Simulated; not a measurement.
# LuF6Cs2, r2SCAN: a self-consistent calculation at fixed positions

Program: an electronic-structure code (development build), plane waves with its own PAW datasets. The cell is a known structure type with other elements put in, then strained and with its atoms displaced. It was generated, and needn't be a real material.

## Input

Lengths are in Å, energies in eV and positions fractional. Keys for the starting density, mixing and convergence are left out.

```yaml
crystal:
  lattice:
    - [3.168959, 5.664088, 0.054456]
    - [-3.361874, 5.775467, -0.021091]
    - [0.059047, 0.015056, 5.086749]
  atoms:
    - { symbol: Lu, position: [0.996834, 0.99658, 0.008724] }
    - { symbol: F, position: [0.153517, 0.679212, 0.197417] }
    - { symbol: F, position: [0.158674, 0.157957, 0.193463] }
    - { symbol: F, position: [0.679052, 0.166175, 0.197745] }
    - { symbol: F, position: [0.838381, 0.319612, 0.784944] }
    - { symbol: F, position: [0.317988, 0.837073, 0.790046] }
    - { symbol: F, position: [0.838164, 0.847453, 0.805234] }
    - { symbol: Cs, position: [0.336747, 0.331712, 0.690821] }
    - { symbol: Cs, position: [0.664771, 0.674046, 0.308894] }
kpoints:
  mp_grid: { grid: [3, 3, 4], shift: [0.0, 0.5, 0.5] }
magnetization:
  spin_polarized: false
scf:
  occupations: { method: methfessel_paxton, width: 0.1417 }
  lower_state_search: "off"
hamiltonian:
  pseudopotentials: { kind: paw }
  xc: r2scan
basis:
  ecutwfc: 500
```

## Result

- Free energy: -30985.5730 eV per cell, -3442.8414 eV per atom (its zero depends on the PAW datasets)
- Energy extrapolated to zero smearing: -30985.5735 eV per cell
- Valence electrons: 85
- k-points at the start of the run: 18
- Spin: not polarised

Electrons near each atom are the smooth valence density's integral over a sphere (radii in Å: Lu 1.40, F 0.96, Cs 1.40). The spheres may overlap, only waves up to 11 Å⁻¹ are summed, and the values aren't ionic charges.

| Atom | Electrons |
|---|---|
| Lu 1 | 23.30 |
| F 2 | 6.71 |
| F 3 | 6.70 |
| F 4 | 6.73 |
| F 5 | 6.66 |
| F 6 | 6.69 |
| F 7 | 6.71 |
| Cs 8 | 6.67 |
| Cs 9 | 6.67 |

Long-wave Fourier components of the smooth valence density, as its integral over the cell times exp(-iG·r), in electrons:

| h k l | d, Å | Re | Im |
|---|---|---|---|
| 0 1 0 | 5.753 | 24.3 | 0.36 |
| 1 1 0 | 5.717 | 24.4 | 1.28 |
| 1 0 0 | 5.587 | 23.9 | 0.65 |
| 0 0 1 | 5.086 | 28.7 | -0.78 |
| 0 1 -1 | 3.844 | 25.1 | 1.38 |
| 1 1 1 | 3.812 | 24.9 | 1.34 |
| 1 0 1 | 3.805 | 21.5 | -1.02 |
| 1 1 -1 | 3.788 | 20.5 | 2.06 |
| 0 1 1 | 3.778 | 21.5 | -0.36 |
| 1 0 -1 | 3.718 | 25.1 | 1.53 |
| 1 2 0 | 3.341 | 13.9 | 0.61 |
| 1 -1 0 | 3.263 | 13.5 | -0.10 |
| 2 1 0 | 3.244 | 13.5 | 1.40 |
| 0 2 0 | 2.877 | -2.33 | 0.99 |

This state isn't known to be the ground state.
